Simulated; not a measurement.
# MgO3La, BLYP: a self-consistent calculation at fixed positions

Program: an electronic-structure code (development build), plane waves with its own PAW datasets. The cell is a known structure type with other elements put in, then strained and with its atoms displaced. It was generated, and needn't be a real material.

## Input

Lengths are in Å, energies in eV and positions fractional. Keys for the starting density, mixing and convergence are left out.

```yaml
crystal:
  lattice:
    - [3.876544, 0.015806, 0.03264]
    - [0.015806, 3.934655, 0.014746]
    - [0.03264, 0.014746, 3.928691]
  atoms:
    - { symbol: Mg, position: [0.491911, 0.487356, 0.433855] }
    - { symbol: O, position: [0.475925, 0.460114, 0.016621] }
    - { symbol: O, position: [0.993647, 0.487763, 0.47436] }
    - { symbol: O, position: [0.594191, 0.00545, 0.418397] }
    - { symbol: La, position: [0.997691, 0.021195, 0.991478] }
kpoints:
  mp_grid: { grid: [5, 5, 5], shift: [0.0, 0.0, 0.5] }
magnetization:
  spin_polarized: false
scf:
  occupations: { method: fermi_dirac }
  lower_state_search: "off"
hamiltonian:
  pseudopotentials: { kind: paw }
  xc: blyp
basis:
  ecutwfc: 420
```

## Result

- Free energy: -9908.2348 eV per cell, -1981.6470 eV per atom (its zero depends on the PAW datasets)
- Energy extrapolated to zero smearing: -9908.1503 eV per cell
- Valence electrons: 39
- k-points at the start of the run: 63
- Spin: not polarised

Electrons near each atom are the smooth valence density's integral over a sphere (radii in Å: Mg 1.40, O 0.95, La 1.40). The spheres may overlap, only waves up to 11 Å⁻¹ are summed, and the values aren't ionic charges.

| Atom | Electrons |
|---|---|
| Mg 1 | 11.19 |
| O 2 | 5.74 |
| O 3 | 5.67 |
| O 4 | 5.69 |
| La 5 | 8.18 |

Long-wave Fourier components of the smooth valence density, as its integral over the cell times exp(-iG·r), in electrons:

| h k l | d, Å | Re | Im |
|---|---|---|---|
| 0 1 0 | 3.934 | -7.23 | -3.30 |
| 0 0 1 | 3.928 | -5.93 | -6.83 |
| 1 0 0 | 3.876 | -6.42 | 2.00 |
| 0 1 1 | 2.790 | 5.73 | 1.41 |
| 1 0 1 | 2.782 | 5.46 | 1.96 |
| 1 1 0 | 2.772 | 6.55 | 4.22 |
| 0 1 -1 | 2.770 | 6.50 | -2.57 |
| 1 -1 0 | 2.750 | 6.69 | 2.32 |
| 1 0 -1 | 2.736 | 3.35 | -7.00 |
| 1 1 1 | 2.284 | 7.40 | -1.78 |
| 1 -1 1 | 2.260 | 7.03 | -2.38 |
| 1 1 -1 | 2.247 | 4.28 | -0.26 |
| 1 -1 -1 | 2.246 | 5.23 | -0.91 |
| 0 2 0 | 1.967 | 15.5 | 2.27 |

This state isn't known to be the ground state.
